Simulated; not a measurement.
# HfLi2F6, a composed functional: a self-consistent calculation at fixed positions

Program: an electronic-structure code (development build), plane waves with its own PAW datasets. The cell matches entry 4331655 of the Crystallography Open Database, at 0.988 times its volume per atom.

## Input

Lengths are in Å, energies in eV and positions fractional. Keys for the starting density, mixing and convergence are left out.

```yaml
crystal:
  lattice:
    - [2.47747, 4.291101, 0.0]
    - [-2.47747, 4.291101, 0.0]
    - [0.0, 0.0, 4.626358]
  atoms:
    - { symbol: Hf, position: [0.0, 0.0, 0.0] }
    - { symbol: Li, position: [0.3333, 0.3334, 0.5] }
    - { symbol: Li, position: [0.6667, 0.6666, 0.5] }
    - { symbol: F, position: [0.0, 0.3278, 0.2554] }
    - { symbol: F, position: [0.6722, 0.0, 0.2554] }
    - { symbol: F, position: [0.3278, 0.6722, 0.2554] }
    - { symbol: F, position: [0.6722, 0.3278, 0.7446] }
    - { symbol: F, position: [0.3278, 0.0, 0.7446] }
    - { symbol: F, position: [0.0, 0.6722, 0.7446] }
kpoints:
  mp_grid: { grid: [4, 4, 4], shift: [0.0, 0.0, 0.5] }
magnetization:
  spin_polarized: false
scf:
  occupations: { method: fermi_dirac, width: 0.0111 }
  lower_state_search: "off"
hamiltonian:
  pseudopotentials: { kind: paw }
  xc: { exchange: { pbe: 0.35, slater: 0.65 }, correlation: pbe }
basis:
  ecutwfc: 420
```

## Result

- Free energy: -20680.7230 eV per cell, -2297.8581 eV per atom (its zero depends on the PAW datasets)
- Energy extrapolated to zero smearing: -20680.7230 eV per cell
- Valence electrons: 74
- k-points at the start of the run: 20
- Spin: not polarised

Electrons near each atom are the smooth valence density's integral over a sphere (radii in Å: Hf 1.40, Li 1.40, F 0.96). The spheres may overlap, only waves up to 11 Å⁻¹ are summed, and the values aren't ionic charges.

| Atom | Electrons |
|---|---|
| Hf 1 | 24.52 |
| Li 2 | 3.53 |
| Li 3 | 3.53 |
| F 4 | 6.73 |
| F 5 | 6.73 |
| F 6 | 6.73 |
| F 7 | 6.73 |
| F 8 | 6.73 |
| F 9 | 6.73 |

Long-wave Fourier components of the smooth valence density, as its integral over the cell times exp(-iG·r), in electrons:

| h k l | d, Å | Re | Im |
|---|---|---|---|
| 0 0 1 | 4.626 | 15.4 | 0.00 |
| 0 1 0 | 4.291 | 19.2 | 0.00 |
| 1 1 0 | 4.291 | 19.2 | 0.00 |
| 1 0 0 | 4.291 | 19.2 | 0.00 |
| 0 1 1 | 3.146 | 19.6 | 0.00 |
| 0 1 -1 | 3.146 | 19.6 | 0.00 |
| 1 1 1 | 3.146 | 19.6 | 0.00 |
| 1 1 -1 | 3.146 | 19.6 | 0.00 |
| 1 0 1 | 3.146 | 19.6 | 0.00 |
| 1 0 -1 | 3.146 | 19.6 | 0.00 |
| 1 2 0 | 2.478 | 3.95 | 0.00 |
| 1 -1 0 | 2.478 | 3.95 | 0.00 |
| 2 1 0 | 2.478 | 3.95 | 0.00 |
| 0 0 2 | 2.313 | -9.98 | 0.00 |

This state isn't known to be the ground state.
